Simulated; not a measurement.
# Ni2Mn2, PBE: a self-consistent calculation at fixed positions

Program: an electronic-structure code (development build), plane waves with its own PAW datasets. The cell is strained, with displaced atoms. It was generated, and needn't be a real material.

## Input

Lengths are in Å, energies in eV and positions fractional. Keys for the starting density, mixing and convergence are left out.

```yaml
crystal:
  lattice:
    - [3.041213, 0.062018, -3.020858]
    - [0.040474, 2.944514, -0.021544]
    - [2.920988, 0.01893, 2.900633]
  atoms:
    - { symbol: Ni, position: [0.031029, 0.566524, 0.440124] }
    - { symbol: Ni, position: [0.476918, 0.480393, 0.95903] }
    - { symbol: Mn, position: [0.949253, 0.057987, 0.01054] }
    - { symbol: Mn, position: [0.513331, 0.984264, 0.518778] }
kpoints:
  mp_grid: { grid: [4, 6, 5], shift: [0.0, 0.5, 0.0] }
magnetization:
  spin_polarized: false
scf:
  occupations: { method: fermi_dirac }
  lower_state_search: "off"
hamiltonian:
  pseudopotentials: { kind: paw }
  xc: pbe
basis:
  ecutwfc: 420
```

## Result

- Free energy: -19474.9336 eV per cell, -4868.7334 eV per atom (its zero depends on the PAW datasets)
- Energy extrapolated to zero smearing: -19474.7690 eV per cell
- Valence electrons: 66
- k-points at the start of the run: 60
- Spin: not polarised

Electrons near each atom are the smooth valence density's integral over a sphere (radii in Å: Ni 1.38, Mn 1.40). The spheres may overlap, only waves up to 11 Å⁻¹ are summed, and the values aren't ionic charges.

| Atom | Electrons |
|---|---|
| Ni 1 | 17.74 |
| Ni 2 | 17.77 |
| Mn 3 | 14.53 |
| Mn 4 | 14.52 |

Long-wave Fourier components of the smooth valence density, as the integral over the cell of the density times exp(-iG·r), in electrons:

| h k l | d, Å | Re | Im |
|---|---|---|---|
| 1 0 0 | 4.285 | -0.71 | -0.33 |
| 0 0 1 | 4.116 | 0.62 | -1.10 |
| 1 0 1 | 2.978 | -5.66 | -7.28 |
| 1 0 -1 | 2.959 | -4.96 | 13.1 |
| 0 1 0 | 2.943 | -5.88 | 1.17 |
| 1 1 0 | 2.460 | 1.78 | 9.69 |
| 0 1 1 | 2.405 | 0.04 | -8.49 |
| 1 -1 0 | 2.394 | -1.53 | 4.76 |
| 0 1 -1 | 2.384 | -3.65 | -11.4 |
| 2 0 0 | 2.143 | 35.0 | 2.37 |
| 1 1 1 | 2.122 | 35.7 | 1.23 |
| 1 1 -1 | 2.101 | 32.3 | -7.74 |
| 1 -1 -1 | 2.072 | 34.3 | 0.59 |
| 1 -1 1 | 2.066 | 32.7 | 11.2 |

This state isn't known to be the ground state. Spin polarisation was switched off, and a magnetic state may lie much lower.
